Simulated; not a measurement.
# OsScSr2O6, LDA: a self-consistent calculation at fixed positions

Program: an electronic-structure code (development build), plane waves with its own PAW datasets. The cell is a known structure type with other elements put in, at an estimated volume. It was generated, and needn't be a real material.

## Input

Lengths are in Å, energies in eV and positions fractional. Keys for the starting density, mixing and convergence are left out.

```yaml
crystal:
  lattice:
    - [0.0, 4.07830091, 4.07830091]
    - [4.07830091, 0.0, 4.07830091]
    - [4.07830091, 4.07830091, 0.0]
  atoms:
    - { symbol: Os, position: [0.0, 0.0, 0.0], spin: 3.0 }
    - { symbol: Sc, position: [0.5, 0.5, 0.5] }
    - { symbol: Sr, position: [0.25, 0.25, 0.25] }
    - { symbol: Sr, position: [0.75, 0.75, 0.75] }
    - { symbol: O, position: [0.75991216, 0.24008784, 0.24008784] }
    - { symbol: O, position: [0.24008784, 0.75991216, 0.75991216] }
    - { symbol: O, position: [0.24008784, 0.75991216, 0.24008784] }
    - { symbol: O, position: [0.75991216, 0.24008784, 0.75991216] }
    - { symbol: O, position: [0.24008784, 0.24008784, 0.75991216] }
    - { symbol: O, position: [0.75991216, 0.75991216, 0.24008784] }
kpoints:
  mp_grid: { grid: [4, 4, 4], shift: [0.0, 0.0, 0.0] }
magnetization:
  spin_polarized: true
scf:
  occupations: { method: fermi_dirac, width: 0.0155 }
hamiltonian:
  pseudopotentials: { kind: paw }
  xc: lda
basis:
  ecutwfc: 420
```

## Result

- Free energy: -23438.2065 eV per cell, -2343.8206 eV per atom (its zero depends on the PAW datasets)
- Energy extrapolated to zero smearing: -23438.2062 eV per cell
- Valence electrons: 83
- k-points at the start of the run: 8
- Spin: collinear
- Total spin moment of the cell: about 1.1 μB

Electrons near each atom are the smooth valence density's integral over a sphere (radii in Å: Os 1.40, Sc 1.40, Sr 1.40, O 0.95). The spheres may overlap, only waves up to 11 Å⁻¹ are summed, and the values aren't ionic charges. The spin moments are the program's own, from other spheres that don't overlap.

| Atom | Electrons | Spin moment, μB |
|---|---|---|
| Os 1 | 15.60 | 0.48 |
| Sc 2 | 10.04 | 0.00 |
| Sr 3 | 7.97 | 0.01 |
| Sr 4 | 7.97 | 0.01 |
| O 5 | 5.67 | 0.05 |
| O 6 | 5.67 | 0.05 |
| O 7 | 5.67 | 0.05 |
| O 8 | 5.67 | 0.05 |
| O 9 | 5.67 | 0.05 |
| O 10 | 5.67 | 0.05 |

Long-wave Fourier components of the smooth valence density, as the integral over the cell of the density times exp(-iG·r), in electrons:

| h k l | d, Å | Re | Im |
|---|---|---|---|
| 0 0 1 | 4.709 | 5.82 | 0.00 |
| 0 1 0 | 4.709 | 5.82 | 0.00 |
| 1 0 0 | 4.709 | 5.82 | 0.00 |
| 1 1 1 | 4.709 | 5.82 | 0.00 |
| 0 1 1 | 4.078 | 17.1 | 0.00 |
| 1 0 1 | 4.078 | 17.1 | 0.00 |
| 1 1 0 | 4.078 | 17.1 | 0.00 |
| 0 1 -1 | 2.884 | 14.8 | 0.00 |
| 1 0 -1 | 2.884 | 14.8 | 0.00 |
| 1 1 2 | 2.884 | 14.8 | 0.00 |
| 1 -1 0 | 2.884 | 14.8 | 0.00 |
| 1 2 1 | 2.884 | 14.8 | 0.00 |
| 2 1 1 | 2.884 | 14.8 | 0.00 |
| 0 1 2 | 2.459 | 1.38 | 0.00 |

This state isn't known to be the ground state.
